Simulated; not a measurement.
# Ga2F4Sn4O, a composed functional: a self-consistent calculation at fixed positions

Program: an electronic-structure code (development build), plane waves with its own PAW datasets. The cell is a crystal's, with a point defect. It was generated, and needn't be a real material.

## Input

Lengths are in Å, energies in eV and positions fractional. Keys for the starting density, mixing and convergence are left out.

```yaml
crystal:
  lattice:
    - [4.993445, 4.323667, 0.064308]
    - [4.9372, -4.258926, 0.036711]
    - [0.690386, -0.012317, -5.370855]
  atoms:
    - { symbol: Ga, position: [0.411763, 0.403519, 0.73688] }
    - { symbol: Ga, position: [0.583423, 0.622326, 0.291885] }
    - { symbol: F, position: [0.885195, 0.507921, 0.777842] }
    - { symbol: F, position: [0.505924, 0.140398, 0.170784] }
    - { symbol: F, position: [0.141694, 0.509868, 0.198572] }
    - { symbol: F, position: [0.467432, 0.866444, 0.813207] }
    - { symbol: Sn, position: [0.298735, 0.705191, 0.533073] }
    - { symbol: Sn, position: [0.716926, 0.299029, 0.480584] }
    - { symbol: Sn, position: [0.179158, 0.216943, 0.00225] }
    - { symbol: Sn, position: [0.785386, 0.781726, 0.010769] }
    - { symbol: O, position: [0.235429, 0.716753, 0.979209] }
kpoints:
  mp_grid: { grid: [3, 3, 4], shift: [0.0, 0.0, 0.5] }
magnetization:
  spin_polarized: false
scf:
  occupations: { method: fermi_dirac, width: 0.0611 }
  lower_state_search: "off"
hamiltonian:
  pseudopotentials: { kind: paw }
  xc: { exchange: r2scan, correlation: pbesol }
total_charge: 1
basis:
  ecutwfc: 500
```

## Result

- Free energy: -35590.5502 eV per cell, -3235.5046 eV per atom (its zero depends on the PAW datasets)
- Energy extrapolated to zero smearing: -35590.5167 eV per cell
- Valence electrons: 115
- k-points at the start of the run: 18
- Spin: not polarised

Electrons near each atom are the smooth valence density's integral over a sphere (radii in Å: Ga 1.40, F 0.96, Sn 1.40, O 0.95). The spheres may overlap, only waves up to 11 Å⁻¹ are summed, and the values aren't ionic charges.

| Atom | Electrons |
|---|---|
| Ga 1 | 12.42 |
| Ga 2 | 12.66 |
| F 3 | 6.68 |
| F 4 | 6.66 |
| F 5 | 6.66 |
| F 6 | 6.67 |
| Sn 7 | 12.37 |
| Sn 8 | 12.18 |
| Sn 9 | 11.96 |
| Sn 10 | 12.05 |
| O 11 | 5.34 |

Long-wave Fourier components of the smooth valence density, as its integral over the cell times exp(-iG·r), in electrons:

| h k l | d, Å | Re | Im |
|---|---|---|---|
| 1 0 0 | 6.518 | -22.0 | -6.60 |
| 0 1 0 | 6.430 | -26.0 | 7.62 |
| 0 0 1 | 5.378 | 10.7 | 1.59 |
| 1 1 0 | 4.931 | -0.03 | -1.64 |
| 1 0 1 | 4.305 | 20.1 | -6.73 |
| 0 1 1 | 4.301 | 13.7 | 1.52 |
| 1 -1 0 | 4.291 | 0.33 | 4.65 |
| 1 0 -1 | 4.007 | 4.16 | -6.92 |
| 0 1 -1 | 3.970 | 10.5 | 4.96 |
| 1 1 1 | 3.868 | -38.3 | 6.23 |
| 1 1 -1 | 3.439 | -32.6 | 1.18 |
| 1 -1 -1 | 3.364 | 16.6 | 3.83 |
| 1 -1 1 | 3.344 | 20.8 | -1.48 |
| 2 0 0 | 3.259 | -13.2 | -0.20 |

This state isn't known to be the ground state.
